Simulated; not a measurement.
# Nb6In2, a composed functional: a self-consistent calculation at fixed positions

Program: an electronic-structure code (development build), plane waves with its own PAW datasets. The cell is a slab in vacuum. It was generated, and needn't be a real material.

## Input

Lengths are in Å, energies in eV and positions fractional. Keys for the starting density, mixing and convergence are left out.

```yaml
crystal:
  lattice:
    - [7.580599, 0.0, 0.0]
    - [0.04592, 5.463689, 0.0]
    - [0.0, 0.0, 19.82305884]
  atoms:
    - { symbol: Nb, position: [0.312984, 0.265629, 0.47339526] }
    - { symbol: Nb, position: [0.680717, 0.486426, 0.51515884] }
    - { symbol: Nb, position: [0.338139, 0.74729, 0.47164561] }
    - { symbol: Nb, position: [0.939969, 0.492911, 0.42879356] }
    - { symbol: Nb, position: [0.693061, 0.970198, 0.43622337] }
    - { symbol: Nb, position: [0.955971, 0.975357, 0.52027124] }
    - { symbol: In, position: [0.555316, 0.990328, 0.56196492] }
    - { symbol: In, position: [0.064601, 0.476499, 0.57120644] }
kpoints:
  mp_grid: { grid: [3, 4, 1], shift: [0.0, 0.0, 0.0] }
magnetization:
  spin_polarized: false
scf:
  occupations: { method: fermi_dirac }
  lower_state_search: "off"
hamiltonian:
  pseudopotentials: { kind: paw }
  xc: { exchange: r2scan, correlation: pbe }
efield:
  axis: 3
  dipole_correction: true
  amplitude: 0.235
basis:
  ecutwfc: 500
```

## Result

- Free energy: -38588.3311 eV per cell, -4823.5414 eV per atom (its zero depends on the PAW datasets)
- Energy extrapolated to zero smearing: -38588.1422 eV per cell
- Valence electrons: 104
- k-points at the start of the run: 7
- Spin: not polarised

Electrons near each atom are the smooth valence density's integral over a sphere (radii in Å: Nb 1.40, In 1.40). The spheres may overlap, only waves up to 11 Å⁻¹ are summed, and the values aren't ionic charges.

| Atom | Electrons |
|---|---|
| Nb 1 | 11.18 |
| Nb 2 | 11.14 |
| Nb 3 | 11.21 |
| Nb 4 | 11.12 |
| Nb 5 | 11.22 |
| Nb 6 | 11.09 |
| In 7 | 11.57 |
| In 8 | 11.45 |

Long-wave Fourier components of the smooth valence density, as its integral over the cell times exp(-iG·r), in electrons:

| h k l | d, Å | Re | Im |
|---|---|---|---|
| 0 0 1 | 19.823 | -97.2 | -1.70 |
| 0 0 2 | 9.912 | 79.0 | 2.93 |
| 1 0 0 | 7.580 | 2.10 | 7.51 |
| 1 0 1 | 7.080 | 0.27 | -6.35 |
| 1 0 -1 | 7.080 | -2.73 | -6.81 |
| 0 0 3 | 6.608 | -54.4 | -3.52 |
| 1 0 2 | 6.021 | -3.03 | 3.42 |
| 1 0 -2 | 6.021 | 0.99 | 4.73 |
| 0 1 0 | 5.464 | -1.40 | 1.36 |
| 0 1 1 | 5.267 | 1.95 | -0.81 |
| 0 1 -1 | 5.267 | -0.04 | -1.78 |
| 1 0 3 | 4.981 | 4.65 | 0.62 |
| 1 0 -3 | 4.981 | 2.83 | -2.14 |
| 0 0 4 | 4.956 | 29.3 | 3.60 |

This state isn't known to be the ground state.
